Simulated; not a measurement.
# Ti2Co4O8, PBE +U: a self-consistent calculation at fixed positions

Program: an electronic-structure code (development build), plane waves with its own PAW datasets. The cell is a known structure type with other elements put in, at an estimated volume. It was generated, and needn't be a real material.

## Input

Lengths are in Å, energies in eV and positions fractional. Keys for the starting density, mixing and convergence are left out.

```yaml
crystal:
  lattice:
    - [0.0, 4.07418805, 4.07418805]
    - [4.07418805, 0.0, 4.07418805]
    - [4.07418805, 4.07418805, 0.0]
  atoms:
    - { symbol: Ti, position: [0.0, 0.0, 0.0] }
    - { symbol: Ti, position: [0.25, 0.25, 0.25] }
    - { symbol: Co, position: [0.625, 0.625, 0.625] }
    - { symbol: Co, position: [0.125, 0.625, 0.625] }
    - { symbol: Co, position: [0.625, 0.625, 0.125] }
    - { symbol: Co, position: [0.625, 0.125, 0.625] }
    - { symbol: O, position: [0.375, 0.375, 0.375] }
    - { symbol: O, position: [0.375, 0.875, 0.875] }
    - { symbol: O, position: [0.375, 0.375, 0.875] }
    - { symbol: O, position: [0.875, 0.375, 0.875] }
    - { symbol: O, position: [0.875, 0.375, 0.375] }
    - { symbol: O, position: [0.875, 0.875, 0.875] }
    - { symbol: O, position: [0.375, 0.875, 0.375] }
    - { symbol: O, position: [0.875, 0.875, 0.375] }
kpoints:
  mp_grid: { grid: [4, 4, 4], shift: [0.0, 0.0, 0.0] }
magnetization:
  spin_polarized: true
scf:
  occupations: { method: fermi_dirac, width: 0.0232 }
hamiltonian:
  pseudopotentials: { kind: paw }
  xc: pbe
  hubbard:
    projectors: all-electron-ortho-atomic
    sites:
      - { species: Co, l: d, u_eff: 6.68 }
      - { species: Ti, l: d, u_eff: 1.09 }
basis:
  ecutwfc: 420
```

## Result

- Free energy: -30037.8555 eV per cell, -2145.5611 eV per atom (its zero depends on the PAW datasets)
- Energy extrapolated to zero smearing: -30037.8555 eV per cell
- Valence electrons: 140
- k-points at the start of the run: 36 (the crystal's symmetry wasn't imposed)
- Spin: collinear
- Total spin moment of the cell: about 12.0 μB

Electrons near each atom are the smooth valence density's integral over a sphere (radii in Å: Ti 1.40, Co 1.39, O 0.95). The spheres may overlap, only waves up to 11 Å⁻¹ are summed, and the values aren't ionic charges. The spin moments are the program's own, from other spheres that don't overlap.

| Atom | Electrons | Spin moment, μB |
|---|---|---|
| Ti 1 | 13.14 | 0.08 |
| Ti 2 | 13.14 | 0.08 |
| Co 3 | 16.80 | 2.58 |
| Co 4 | 16.80 | 2.58 |
| Co 5 | 16.80 | 2.58 |
| Co 6 | 16.80 | 2.58 |
| O 7 | 5.87 | 0.07 |
| O 8 | 5.87 | 0.07 |
| O 9 | 5.87 | 0.07 |
| O 10 | 5.87 | 0.07 |
| O 11 | 5.87 | 0.07 |
| O 12 | 5.87 | 0.07 |
| O 13 | 5.87 | 0.07 |
| O 14 | 5.87 | 0.07 |

Long-wave Fourier components of the smooth valence density, as its integral over the cell times exp(-iG·r), in electrons:

| h k l | d, Å | Re | Im |
|---|---|---|---|
| 0 0 1 | 4.705 | -11.4 | 11.4 |
| 0 1 0 | 4.705 | -11.4 | 11.4 |
| 1 0 0 | 4.705 | -11.3 | 11.3 |
| 1 1 1 | 4.705 | -11.3 | -11.3 |
| 0 1 -1 | 2.881 | 13.9 | 0.00 |
| 1 0 -1 | 2.881 | 14.0 | 0.00 |
| 1 1 2 | 2.881 | 14.0 | 0.00 |
| 1 2 1 | 2.881 | 14.0 | 0.00 |
| 1 -1 0 | 2.881 | 14.0 | 0.00 |
| 2 1 1 | 2.881 | 13.9 | 0.00 |
| 0 1 2 | 2.457 | 21.8 | 21.8 |
| 0 2 1 | 2.457 | 21.9 | 21.9 |
| 1 0 2 | 2.457 | 21.9 | 21.9 |
| 1 1 -1 | 2.457 | 21.9 | -21.9 |

This state isn't known to be the ground state.
